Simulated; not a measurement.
# Pd3Sc, r2SCAN: a self-consistent calculation at fixed positions

Program: an electronic-structure code (development build), plane waves with its own PAW datasets. The cell matches entry 1523652 of the Crystallography Open Database, at 1.029 times its volume per atom.

## Input

Lengths are in Å, energies in eV and positions fractional. Keys for the starting density, mixing and convergence are left out.

```yaml
crystal:
  lattice:
    - [4.0203111, 0.0, 0.0]
    - [0.0, 4.0203111, 0.0]
    - [0.0, 0.0, 4.0203111]
  atoms:
    - { symbol: Pd, position: [0.0, 0.5, 0.5] }
    - { symbol: Pd, position: [0.5, 0.0, 0.5] }
    - { symbol: Pd, position: [0.5, 0.5, 0.0] }
    - { symbol: Sc, position: [0.0, 0.0, 0.0] }
kpoints:
  mp_grid: { grid: [5, 5, 5], shift: [0.0, 0.0, 0.0] }
magnetization:
  spin_polarized: true
scf:
  occupations: { method: tetrahedron }
hamiltonian:
  pseudopotentials: { kind: paw }
  xc: r2scan
basis:
  ecutwfc: 500
```

## Result

- Free energy: -23101.3484 eV per cell, -5775.3371 eV per atom (its zero depends on the PAW datasets)
- Valence electrons: 65
- k-points at the start of the run: 10
- Spin: collinear, with every site's spin moment under 0.01 μB

Electrons near each atom are the smooth valence density's integral over a sphere (radii in Å: Pd 1.40, Sc 1.40). The spheres may overlap, only waves up to 11 Å⁻¹ are summed, and the values aren't ionic charges.

| Atom | Electrons |
|---|---|
| Pd 1 | 17.38 |
| Pd 2 | 17.38 |
| Pd 3 | 17.38 |
| Sc 4 | 9.56 |

Long-wave Fourier components of the smooth valence density, as its integral over the cell times exp(-iG·r), in electrons:

| h k l | d, Å | Re | Im |
|---|---|---|---|
| 0 0 1 | 4.020 | -6.31 | 0.00 |
| 0 1 0 | 4.020 | -6.31 | 0.00 |
| 1 0 0 | 4.020 | -6.31 | 0.00 |
| 0 1 1 | 2.843 | -5.20 | 0.00 |
| 0 1 -1 | 2.843 | -5.20 | 0.00 |
| 1 0 1 | 2.843 | -5.20 | 0.00 |
| 1 0 -1 | 2.843 | -5.20 | 0.00 |
| 1 1 0 | 2.843 | -5.20 | 0.00 |
| 1 -1 0 | 2.843 | -5.20 | 0.00 |
| 1 1 1 | 2.321 | 32.0 | 0.00 |
| 1 1 -1 | 2.321 | 32.0 | 0.00 |
| 1 -1 1 | 2.321 | 32.0 | 0.00 |
| 1 -1 -1 | 2.321 | 32.0 | 0.00 |
| 0 0 2 | 2.010 | 26.5 | 0.00 |

This state isn't known to be the ground state.
